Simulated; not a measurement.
# Al2W2O8, PBE: a self-consistent calculation at fixed positions

Program: an electronic-structure code (development build), plane waves with its own PAW datasets. The cell is a slab in vacuum. It was generated, and needn't be a real material.

## Input

Lengths are in Å, energies in eV and positions fractional. Keys for the starting density, mixing and convergence are left out.

```yaml
crystal:
  lattice:
    - [5.424792, 0.0, 0.0]
    - [2.248209, 4.79307, 0.0]
    - [0.0, 0.0, 13.204975]
  atoms:
    - { symbol: Al, position: [0.26332, 0.271495, 0.312526] }
    - { symbol: Al, position: [0.746224, 0.756483, 0.298327] }
    - { symbol: W, position: [0.768541, 0.242008, 0.138233] }
    - { symbol: W, position: [0.226586, 0.790628, 0.139513] }
    - { symbol: O, position: [0.41545, 0.890573, 0.031716] }
    - { symbol: O, position: [0.102725, 0.611187, 0.238606] }
    - { symbol: O, position: [0.605506, 0.113739, 0.230058] }
    - { symbol: O, position: [0.912232, 0.38704, 0.031856] }
    - { symbol: O, position: [0.121578, 0.120801, 0.208692] }
    - { symbol: O, position: [0.884265, 0.875298, 0.060955] }
    - { symbol: O, position: [0.413172, 0.396622, 0.068206] }
    - { symbol: O, position: [0.592333, 0.590862, 0.19754] }
kpoints:
  mp_grid: { grid: [4, 4, 1], shift: [0.5, 0.0, 0.0] }
magnetization:
  spin_polarized: false
scf:
  occupations: { method: fermi_dirac }
  lower_state_search: "off"
hamiltonian:
  pseudopotentials: { kind: paw }
  xc: pbe
basis:
  ecutwfc: 420
```

## Result

- Free energy: -26378.8855 eV per cell, -2198.2405 eV per atom (its zero depends on the PAW datasets)
- Energy extrapolated to zero smearing: -26378.7660 eV per cell
- Valence electrons: 82
- k-points at the start of the run: 8
- Spin: not polarised

Electrons near each atom are the smooth valence density's integral over a sphere (radii in Å: Al 1.40, W 1.40, O 0.95). The spheres may overlap, only waves up to 11 Å⁻¹ are summed, and the values aren't ionic charges.

| Atom | Electrons |
|---|---|
| Al 1 | 2.52 |
| Al 2 | 2.50 |
| W 3 | 13.77 |
| W 4 | 13.43 |
| O 5 | 5.42 |
| O 6 | 5.86 |
| O 7 | 5.91 |
| O 8 | 5.45 |
| O 9 | 5.93 |
| O 10 | 5.57 |
| O 11 | 5.59 |
| O 12 | 5.92 |

Long-wave Fourier components of the smooth valence density, as its integral over the cell times exp(-iG·r), in electrons:

| h k l | d, Å | Re | Im |
|---|---|---|---|
| 0 0 1 | 13.205 | 42.7 | -55.5 |
| 0 0 2 | 6.603 | -9.25 | -41.7 |
| 1 0 0 | 4.911 | 1.37 | 0.22 |
| 0 1 0 | 4.793 | 1.91 | -0.74 |
| 1 0 1 | 4.603 | 0.07 | 0.17 |
| 1 0 -1 | 4.603 | 1.10 | 2.29 |
| 1 1 0 | 4.522 | 16.1 | -1.05 |
| 0 1 1 | 4.505 | 0.45 | -1.24 |
| 0 1 -1 | 4.505 | 2.36 | 1.38 |
| 0 0 3 | 4.402 | -13.8 | -7.55 |
| 1 1 1 | 4.278 | 14.0 | -16.2 |
| 1 1 -1 | 4.278 | 10.8 | 9.33 |
| 1 0 2 | 3.941 | 0.45 | 1.03 |
| 1 0 -2 | 3.941 | -1.37 | 2.22 |

This state isn't known to be the ground state.
